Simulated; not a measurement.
# N2Sm4S3, PBE: a self-consistent calculation at fixed positions

Program: an electronic-structure code (development build), plane waves with its own PAW datasets. The cell matches entry 1540305 of the Crystallography Open Database, at 0.986 times its volume per atom.

## Input

Lengths are in Å, energies in eV and positions fractional. Keys for the starting density, mixing and convergence are left out.

```yaml
crystal:
  lattice:
    - [0.0, 3.897776, 0.0]
    - [6.560033, -1.948888, 0.0]
    - [0.160333, 1.948888, -7.766415]
  atoms:
    - { symbol: "N", position: [0.2874, 0.9347, 0.3599] }
    - { symbol: "N", position: [0.7126, 0.0653, 0.6401] }
    - { symbol: Sm, position: [0.2943, 0.73032, 0.14172] }
    - { symbol: Sm, position: [0.7057, 0.26968, 0.85828] }
    - { symbol: S, position: [0.389, 0.5587, 0.7807] }
    - { symbol: S, position: [0.611, 0.4413, 0.2193] }
    - { symbol: S, position: [0.0, 0.0, 0.0] }
    - { symbol: Sm, position: [0.10692, 0.86064, 0.6468] }
    - { symbol: Sm, position: [0.89308, 0.13936, 0.3532] }
kpoints:
  mp_grid: { grid: [5, 3, 3], shift: [0.0, 0.5, 0.0] }
magnetization:
  spin_polarized: false
scf:
  occupations: { method: fermi_dirac }
  lower_state_search: "off"
hamiltonian:
  pseudopotentials: { kind: paw }
  xc: pbe
basis:
  ecutwfc: 420
```

## Result

- Free energy: -36450.8875 eV per cell, -4050.0986 eV per atom (its zero depends on the PAW datasets)
- Energy extrapolated to zero smearing: -36449.4056 eV per cell
- Valence electrons: 92
- k-points at the start of the run: 23
- Spin: not polarised

Electrons near each atom are the smooth valence density's integral over a sphere (radii in Å: N 1.02, Sm 1.40, S 1.32). The spheres may overlap, only waves up to 11 Å⁻¹ are summed, and the values aren't ionic charges.

| Atom | Electrons |
|---|---|
| N 1 | 4.85 |
| N 2 | 4.85 |
| Sm 3 | 13.80 |
| Sm 4 | 13.80 |
| S 5 | 5.36 |
| S 6 | 5.36 |
| S 7 | 5.43 |
| Sm 8 | 13.79 |
| Sm 9 | 13.79 |

Long-wave Fourier components of the smooth valence density, as its integral over the cell times exp(-iG·r), in electrons:

| h k l | d, Å | Re | Im |
|---|---|---|---|
| 0 0 1 | 7.766 | 2.02 | 0.00 |
| 0 1 0 | 6.559 | 18.4 | 0.00 |
| 0 1 1 | 5.063 | -10.4 | 0.00 |
| 0 1 -1 | 4.961 | -17.3 | 0.00 |
| 0 0 2 | 3.883 | -15.1 | 0.00 |
| 1 0 1 | 3.638 | -16.1 | 0.00 |
| 1 -1 0 | 3.638 | -16.1 | 0.00 |
| 1 0 0 | 3.628 | 6.47 | 0.00 |
| 1 -1 1 | 3.628 | 6.47 | 0.00 |
| 0 1 2 | 3.372 | 33.5 | 0.00 |
| 0 1 -2 | 3.312 | -24.1 | 0.00 |
| 0 2 0 | 3.279 | -8.68 | 0.00 |
| 0 2 1 | 3.044 | -17.9 | 0.00 |
| 1 -1 -1 | 3.038 | -14.7 | 0.00 |

This state isn't known to be the ground state.
